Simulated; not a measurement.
# Si6Co6Rb, r2SCAN: a self-consistent calculation at fixed positions

Program: an electronic-structure code (development build), plane waves with its own PAW datasets. The cell is a known structure type with other elements put in, at an estimated volume. It was generated, and needn't be a real material.

## Input

Lengths are in Å, energies in eV and positions fractional. Keys for the starting density, mixing and convergence are left out.

```yaml
crystal:
  lattice:
    - [5.203698, 0.0, 0.0]
    - [-2.601849, 4.506536, 0.0]
    - [0.0, 0.0, 7.947417]
  atoms:
    - { symbol: Si, position: [0.3333, 0.6667, 0.0] }
    - { symbol: Si, position: [0.6666, 0.3333, 0.0] }
    - { symbol: Co, position: [0.0, 0.5, 0.24961] }
    - { symbol: Co, position: [0.5, 0.0, 0.24961] }
    - { symbol: Co, position: [0.5, 0.5, 0.24961] }
    - { symbol: Co, position: [0.5, 0.0, 0.75039] }
    - { symbol: Co, position: [0.0, 0.5, 0.75039] }
    - { symbol: Co, position: [0.5, 0.5, 0.75039] }
    - { symbol: Si, position: [0.0, 0.0, 0.33851] }
    - { symbol: Si, position: [0.0, 0.0, 0.66149] }
    - { symbol: Rb, position: [0.0, 0.0, 0.0] }
    - { symbol: Si, position: [0.3333, 0.6667, 0.5] }
    - { symbol: Si, position: [0.6666, 0.3333, 0.5] }
kpoints:
  mp_grid: { grid: [4, 4, 3], shift: [0.0, 0.0, 0.5] }
magnetization:
  spin_polarized: false
scf:
  occupations: { method: fermi_dirac, width: 0.056 }
  lower_state_search: "off"
hamiltonian:
  pseudopotentials: { kind: paw }
  xc: r2scan
basis:
  ecutwfc: 500
```

## Result

- Free energy: -37899.2699 eV per cell, -2915.3285 eV per atom (its zero depends on the PAW datasets)
- Energy extrapolated to zero smearing: -37899.2310 eV per cell
- Valence electrons: 135
- k-points at the start of the run: 14
- Spin: not polarised

Electrons near each atom are the smooth valence density's integral over a sphere (radii in Å: Si 1.40, Co 1.39, Rb 1.40). The spheres may overlap, only waves up to 11 Å⁻¹ are summed, and the values aren't ionic charges.

| Atom | Electrons |
|---|---|
| Si 1 | 3.43 |
| Si 2 | 3.43 |
| Co 3 | 16.84 |
| Co 4 | 16.84 |
| Co 5 | 16.84 |
| Co 6 | 16.84 |
| Co 7 | 16.84 |
| Co 8 | 16.84 |
| Si 9 | 3.21 |
| Si 10 | 3.21 |
| Rb 11 | 7.81 |
| Si 12 | 3.31 |
| Si 13 | 3.31 |

Long-wave Fourier components of the smooth valence density, as its integral over the cell times exp(-iG·r), in electrons:

| h k l | d, Å | Re | Im |
|---|---|---|---|
| 0 0 1 | 7.947 | 4.64 | 0.00 |
| 0 1 0 | 4.506 | -23.3 | 0.00 |
| 1 0 0 | 4.506 | -23.3 | 0.00 |
| 1 -1 0 | 4.506 | -23.3 | 0.00 |
| 0 0 2 | 3.974 | -73.8 | 0.00 |
| 0 1 1 | 3.920 | 3.47 | 0.00 |
| 0 1 -1 | 3.920 | 3.47 | 0.00 |
| 1 0 1 | 3.920 | 3.47 | 0.00 |
| 1 0 -1 | 3.920 | 3.47 | 0.00 |
| 1 -1 1 | 3.920 | 3.47 | 0.00 |
| 1 -1 -1 | 3.920 | 3.47 | 0.00 |
| 0 1 2 | 2.981 | 26.4 | 0.00 |
| 0 1 -2 | 2.981 | 26.4 | 0.00 |
| 1 0 2 | 2.981 | 26.4 | 0.00 |

This state isn't known to be the ground state.
